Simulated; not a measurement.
# O3PbTi, HSE06: a self-consistent calculation at fixed positions

Program: an electronic-structure code (development build), plane waves with its own PAW datasets. The cell matches entry 1521255 of the Crystallography Open Database, at 0.961 times its volume per atom.

## Input

Lengths are in Å, energies in eV and positions fractional. Keys for the starting density, mixing and convergence are left out.

```yaml
crystal:
  lattice:
    - [3.85266818, 0.0, 0.0]
    - [0.0, 3.85266818, 0.0]
    - [0.0, 0.0, 4.08053802]
  atoms:
    - { symbol: O, position: [0.5, 0.0, 0.613] }
    - { symbol: O, position: [0.0, 0.5, 0.613] }
    - { symbol: O, position: [0.5, 0.5, 0.1339] }
    - { symbol: Pb, position: [0.0, 0.0, 0.0] }
    - { symbol: Ti, position: [0.5, 0.5, 0.5281], spin: 1.0 }
kpoints:
  mp_grid: { grid: [3, 3, 3], shift: [0, 0, 0] }
magnetization:
  spin_polarized: true
scf:
  occupations: { method: cold, width: 0.0109 }
hamiltonian:
  pseudopotentials: { kind: paw }
  xc: hse06
basis:
  ecutwfc: 420
```

## Result

The hybrid ran on the mesh above. Its free energy and density were then corrected to a 5×5×5 mesh, by adding the change that a PBE run showed between the two meshes.

- Free energy: -16114.5529 eV per cell, -3222.9106 eV per atom (its zero depends on the PAW datasets)
- Valence electrons: 44
- k-points at the start of the run: 6
- Spin: collinear, with every site's spin moment under 0.01 μB

Electrons near each atom are the smooth valence density's integral over a sphere (radii in Å: O 0.95, Pb 1.40, Ti 1.40). The spheres may overlap, only waves up to 11 Å⁻¹ are summed, and the values aren't ionic charges.

| Atom | Electrons |
|---|---|
| O 1 | 5.78 |
| O 2 | 5.78 |
| O 3 | 5.88 |
| Pb 4 | 11.84 |
| Ti 5 | 12.72 |

Long-wave Fourier components of the smooth valence density, as its integral over the cell times exp(-iG·r), in electrons:

| h k l | d, Å | Re | Im |
|---|---|---|---|
| 0 0 1 | 4.080 | -3.51 | 4.39 |
| 0 1 0 | 3.853 | -4.31 | 0.00 |
| 1 0 0 | 3.853 | -4.31 | 0.00 |
| 0 1 1 | 2.801 | 10.7 | 2.02 |
| 0 1 -1 | 2.801 | 10.7 | -2.02 |
| 1 0 1 | 2.801 | 10.7 | 2.02 |
| 1 0 -1 | 2.801 | 10.7 | -2.02 |
| 1 1 0 | 2.724 | 9.06 | 0.00 |
| 1 -1 0 | 2.724 | 9.06 | 0.00 |
| 1 1 1 | 2.266 | 7.64 | -6.44 |
| 1 1 -1 | 2.266 | 7.64 | 6.44 |
| 1 -1 1 | 2.266 | 7.64 | -6.44 |
| 1 -1 -1 | 2.266 | 7.64 | 6.44 |
| 0 0 2 | 2.040 | 9.54 | -11.1 |

This state isn't known to be the ground state. A hybrid can settle in a wrong state on a partly filled d or f shell, so these values are doubtful.
